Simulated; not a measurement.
# Gd4Ge2S10, a composed functional: a self-consistent calculation at fixed positions

Program: an electronic-structure code (development build), plane waves with its own PAW datasets. The cell is a known structure type with other elements put in, at an estimated volume. It was generated, and needn't be a real material.

## Input

Lengths are in Å, energies in eV and positions fractional. Keys for the starting density, mixing and convergence are left out.

```yaml
crystal:
  lattice:
    - [7.519748, 0.0, 0.0]
    - [0.0, 10.978657, 0.0]
    - [0.0, 0.0, 3.716309]
  atoms:
    - { symbol: Gd, position: [0.46231, 0.17255, 0.5] }
    - { symbol: Gd, position: [0.53769, 0.82745, 0.5] }
    - { symbol: Gd, position: [0.96231, 0.32745, 0.5] }
    - { symbol: Gd, position: [0.03769, 0.67255, 0.5] }
    - { symbol: Ge, position: [0.0, 0.0, 0.0] }
    - { symbol: Ge, position: [0.5, 0.5, 0.0] }
    - { symbol: S, position: [0.827, 0.09066, 0.5] }
    - { symbol: S, position: [0.173, 0.90934, 0.5] }
    - { symbol: S, position: [0.327, 0.40934, 0.5] }
    - { symbol: S, position: [0.673, 0.59066, 0.5] }
    - { symbol: S, position: [0.1701, 0.19536, 0.0] }
    - { symbol: S, position: [0.8299, 0.80464, 0.0] }
    - { symbol: S, position: [0.6701, 0.30464, 0.0] }
    - { symbol: S, position: [0.3299, 0.69536, 0.0] }
    - { symbol: S, position: [0.5, 0.0, 0.0] }
    - { symbol: S, position: [0.0, 0.5, 0.0] }
kpoints:
  mp_grid: { grid: [3, 2, 5], shift: [0.5, 0.0, 0.0] }
magnetization:
  spin_polarized: false
scf:
  occupations: { method: fermi_dirac, width: 0.1094 }
  lower_state_search: standard
hamiltonian:
  pseudopotentials: { kind: paw }
  xc: { exchange: r2scan, correlation: pbe }
basis:
  ecutwfc: 500
```

## Result

- Free energy: -55035.6247 eV per cell, -3439.7265 eV per atom (its zero depends on the PAW datasets)
- Energy extrapolated to zero smearing: -55035.2689 eV per cell
- Valence electrons: 160
- k-points at the start of the run: 16 (the crystal's symmetry wasn't imposed)
- Spin: not polarised

Electrons near each atom are the smooth valence density's integral over a sphere (radii in Å: Gd 1.40, Ge 1.40, S 1.32). The spheres may overlap, only waves up to 11 Å⁻¹ are summed, and the values aren't ionic charges.

| Atom | Electrons |
|---|---|
| Gd 1 | 15.84 |
| Gd 2 | 15.84 |
| Gd 3 | 15.84 |
| Gd 4 | 15.84 |
| Ge 5 | 12.84 |
| Ge 6 | 12.84 |
| S 7 | 5.40 |
| S 8 | 5.40 |
| S 9 | 5.40 |
| S 10 | 5.40 |
| S 11 | 5.44 |
| S 12 | 5.44 |
| S 13 | 5.44 |
| S 14 | 5.44 |
| S 15 | 5.52 |
| S 16 | 5.52 |

Long-wave Fourier components of the smooth valence density, as its integral over the cell times exp(-iG·r), in electrons:

| h k l | d, Å | Re | Im |
|---|---|---|---|
| 1 1 0 | 6.204 | -2.03 | 0.00 |
| 1 -1 0 | 6.204 | -2.03 | 0.00 |
| 0 2 0 | 5.489 | -6.30 | 0.00 |
| 1 2 0 | 4.434 | -6.44 | 0.00 |
| 1 -2 0 | 4.434 | 6.44 | 0.00 |
| 2 0 0 | 3.760 | 56.8 | 0.00 |
| 0 0 1 | 3.716 | -20.6 | 0.00 |
| 2 1 0 | 3.557 | 14.3 | 0.00 |
| 2 -1 0 | 3.557 | -14.3 | 0.00 |
| 1 3 0 | 3.291 | 51.4 | 0.00 |
| 1 -3 0 | 3.291 | 51.4 | 0.00 |
| 1 1 1 | 3.188 | 31.0 | 0.00 |
| 1 1 -1 | 3.188 | 31.1 | 0.00 |
| 1 -1 1 | 3.188 | 31.1 | 0.00 |

This state isn't known to be the ground state.
